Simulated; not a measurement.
# CsO2Cu3, PBE with spin-orbit coupling: a self-consistent calculation at fixed positions

Program: an electronic-structure code (development build), plane waves with its own PAW datasets. The cell matches entry 1534985 of the Crystallography Open Database, at 0.971 times its volume per atom.

## Input

Lengths are in Å, energies in eV and positions fractional. Keys for the starting density, mixing and convergence are left out.

```yaml
crystal:
  lattice:
    - [5.19939402, 0.0, 0.0]
    - [-2.59969701, 4.50280397, 0.0]
    - [0.0, 0.0, 5.38954329]
  atoms:
    - { symbol: Cs, position: [0.0, 0.0, 0.5] }
    - { symbol: O, position: [0.3333, 0.6667, 0.19] }
    - { symbol: O, position: [0.6667, 0.3333, 0.81] }
    - { symbol: Cu, position: [0.5, 0.5, 0.0], spin: 1, spin_axis: [0.0, 0.0, 1.0] }
    - { symbol: Cu, position: [0.5, 0.0, 0.0], spin: 1, spin_axis: [0.0, 0.0, 1.0] }
    - { symbol: Cu, position: [0.0, 0.5, 0.0], spin: 1, spin_axis: [0.0, 0.0, 1.0] }
kpoints:
  mp_grid: { grid: [4, 4, 4], shift: [0.0, 0.0, 0.5] }
magnetization:
  noncollinear: true
  spin_orbit: true
scf:
  occupations: { method: gaussian, width: 0.1763 }
hamiltonian:
  pseudopotentials: { kind: paw_fr }
  xc: pbe
basis:
  ecutwfc: 420
```

## Result

- Free energy: -26685.9023 eV per cell, -4447.6504 eV per atom (its zero depends on the PAW datasets)
- Energy extrapolated to zero smearing: -26685.9023 eV per cell
- Valence electrons: 78
- k-points at the start of the run: 20
- Spin: spinor wavefunctions, with every site's spin moment under 0.01 μB

Electrons near each atom are the smooth valence density's integral over a sphere (radii in Å: Cs 1.40, O 0.95, Cu 1.40). The spheres may overlap, only waves up to 11 Å⁻¹ are summed, and the values aren't ionic charges.

| Atom | Electrons |
|---|---|
| Cs 1 | 6.72 |
| O 2 | 5.72 |
| O 3 | 5.72 |
| Cu 4 | 19.26 |
| Cu 5 | 19.26 |
| Cu 6 | 19.26 |

Long-wave Fourier components of the smooth valence density, as its integral over the cell times exp(-iG·r), in electrons:

| h k l | d, Å | Re | Im |
|---|---|---|---|
| 0 0 1 | 5.389 | 49.8 | 0.00 |
| 1 -1 0 | 4.503 | -16.7 | 0.00 |
| 0 1 0 | 4.503 | -16.7 | 0.00 |
| 1 0 0 | 4.503 | -16.7 | 0.00 |
| 1 -1 1 | 3.455 | -13.2 | 0.00 |
| 1 -1 -1 | 3.455 | -28.7 | 0.00 |
| 0 1 1 | 3.455 | -13.2 | 0.00 |
| 0 1 -1 | 3.455 | -28.7 | 0.00 |
| 1 0 1 | 3.455 | -28.7 | 0.00 |
| 1 0 -1 | 3.455 | -13.2 | 0.00 |
| 0 0 2 | 2.695 | 37.7 | 0.00 |
| 1 -2 0 | 2.600 | -3.47 | 0.00 |
| 2 -1 0 | 2.600 | -3.47 | 0.00 |
| 1 1 0 | 2.600 | -3.47 | 0.00 |

This state isn't known to be the ground state.
